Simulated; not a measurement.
# Hg3AgCuSr, PBE with spin-orbit coupling: a self-consistent calculation at fixed positions

Program: an electronic-structure code (development build), plane waves with its own PAW datasets. The cell is a crystal's, with a point defect. It was generated, and needn't be a real material.

## Input

Lengths are in Å, energies in eV and positions fractional. Keys for the starting density, mixing and convergence are left out.

```yaml
crystal:
  lattice:
    - [5.069379, -0.016092, -0.087577]
    - [2.558354, -7.170411, -0.082292]
    - [0.077804, -0.02326, -4.167644]
  atoms:
    - { symbol: Hg, position: [0.453915, 0.004363, 0.993354] }
    - { symbol: Ag, position: [0.33715, 0.351055, 0.029442] }
    - { symbol: Cu, position: [0.705675, 0.625793, 0.954833], spin: 1, spin_axis: [0.01867, -0.00558, -0.99981] }
    - { symbol: Hg, position: [0.173111, 0.660403, 0.96572] }
    - { symbol: Hg, position: [0.864931, 0.328716, 0.986187] }
    - { symbol: Sr, position: [0.051656, 0.012812, 0.525481] }
kpoints:
  mp_grid: { grid: [4, 3, 4], shift: [0.5, 0.0, 0.5] }
magnetization:
  noncollinear: true
  spin_orbit: true
scf:
  occupations: { method: gaussian, width: 0.0171 }
hamiltonian:
  pseudopotentials: { kind: paw_fr }
  xc: pbe
basis:
  ecutwfc: 420
```

## Result

- Free energy: -59321.9295 eV per cell, -9886.9883 eV per atom (its zero depends on the PAW datasets)
- Energy extrapolated to zero smearing: -59321.9295 eV per cell
- Valence electrons: 108
- k-points at the start of the run: 48
- Spin: spinor wavefunctions, with every site's spin moment under 0.01 μB

Electrons near each atom are the smooth valence density's integral over a sphere (radii in Å: Hg 1.40, Ag 1.40, Cu 1.40, Sr 1.40). The spheres may overlap, only waves up to 11 Å⁻¹ are summed, and the values aren't ionic charges.

| Atom | Electrons |
|---|---|
| Hg 1 | 18.74 |
| Ag 2 | 18.61 |
| Cu 3 | 18.92 |
| Hg 4 | 18.94 |
| Hg 5 | 19.01 |
| Sr 6 | 8.12 |

Long-wave Fourier components of the smooth valence density, as its integral over the cell times exp(-iG·r), in electrons:

| h k l | d, Å | Re | Im |
|---|---|---|---|
| 0 1 0 | 7.162 | -14.9 | -3.11 |
| 1 1 0 | 4.786 | -9.92 | -8.18 |
| 1 0 0 | 4.768 | -3.68 | -6.45 |
| 0 0 1 | 4.165 | 70.4 | 8.11 |
| 0 1 1 | 3.618 | -30.8 | -3.46 |
| 0 1 -1 | 3.584 | -17.4 | 1.10 |
| 0 2 0 | 3.581 | 1.41 | -4.79 |
| 1 2 0 | 3.486 | -8.07 | -3.71 |
| 1 -1 0 | 3.464 | -7.92 | -7.68 |
| 1 1 1 | 3.202 | -13.1 | -2.34 |
| 1 0 1 | 3.185 | -17.2 | 1.39 |
| 1 0 -1 | 3.091 | -8.88 | -3.18 |
| 1 1 -1 | 3.085 | -22.5 | -4.07 |
| 0 2 1 | 2.730 | 0.20 | -2.80 |

This state isn't known to be the ground state.
